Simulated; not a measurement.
# Bi4Nd2Au2, PBE: a self-consistent calculation at fixed positions

Program: an electronic-structure code (development build), plane waves with its own PAW datasets. The cell is disordered. It was generated, and needn't be a real material.

## Input

Lengths are in Å, energies in eV and positions fractional. Keys for the starting density, mixing and convergence are left out.

```yaml
crystal:
  lattice:
    - [6.848963, 0.566341, 0.14227]
    - [0.797388, 6.035238, 0.495255]
    - [-1.75925, 0.257384, 5.371493]
  atoms:
    - { symbol: Bi, position: [0.479789, 0.20522, 0.362801] }
    - { symbol: Bi, position: [0.456504, 0.765471, 0.566407] }
    - { symbol: Nd, position: [0.917728, 0.43475, 0.727203] }
    - { symbol: Nd, position: [0.956438, 0.951191, 0.434469] }
    - { symbol: Bi, position: [0.313118, 0.982585, 0.943243] }
    - { symbol: Bi, position: [0.703065, 0.617861, 0.136491] }
    - { symbol: Au, position: [0.193842, 0.623506, 0.159284] }
    - { symbol: Au, position: [0.540751, 0.296883, 0.857809] }
kpoints:
  mp_grid: { grid: [3, 3, 4], shift: [0.0, 0.0, 0.0] }
magnetization:
  spin_polarized: false
scf:
  occupations: { method: fermi_dirac }
  lower_state_search: "off"
hamiltonian:
  pseudopotentials: { kind: paw }
  xc: pbe
basis:
  ecutwfc: 420
```

## Result

- Free energy: -90542.8449 eV per cell, -11317.8556 eV per atom (its zero depends on the PAW datasets)
- Energy extrapolated to zero smearing: -90542.1866 eV per cell
- Valence electrons: 126
- k-points at the start of the run: 19
- Spin: not polarised

Electrons near each atom are the smooth valence density's integral over a sphere (radii in Å: Bi 1.40, Nd 1.40, Au 1.40). The spheres may overlap, only waves up to 11 Å⁻¹ are summed, and the values aren't ionic charges.

| Atom | Electrons |
|---|---|
| Bi 1 | 13.00 |
| Bi 2 | 13.03 |
| Nd 3 | 11.59 |
| Nd 4 | 11.58 |
| Bi 5 | 13.06 |
| Bi 6 | 12.97 |
| Au 7 | 17.91 |
| Au 8 | 17.91 |

Long-wave Fourier components of the smooth valence density, as its integral over the cell times exp(-iG·r), in electrons:

| h k l | d, Å | Re | Im |
|---|---|---|---|
| 1 0 0 | 6.381 | -23.0 | -7.41 |
| 0 1 0 | 5.898 | -8.53 | 4.86 |
| 0 0 1 | 5.358 | 7.95 | -3.83 |
| 1 1 0 | 4.991 | 6.31 | 3.03 |
| 1 0 -1 | 4.930 | 1.66 | -1.17 |
| 0 1 1 | 4.305 | 4.22 | -1.03 |
| 1 1 -1 | 3.882 | -20.2 | 0.41 |
| 1 -1 0 | 3.879 | -13.6 | -23.7 |
| 0 1 -1 | 3.696 | -28.3 | -4.00 |
| 1 -1 -1 | 3.690 | -12.3 | -9.53 |
| 1 0 1 | 3.589 | -10.9 | -12.4 |
| 1 1 1 | 3.458 | 13.9 | -0.96 |
| 2 0 -1 | 3.218 | -14.1 | -32.8 |
| 2 0 0 | 3.190 | 13.2 | 3.36 |

This state isn't known to be the ground state.
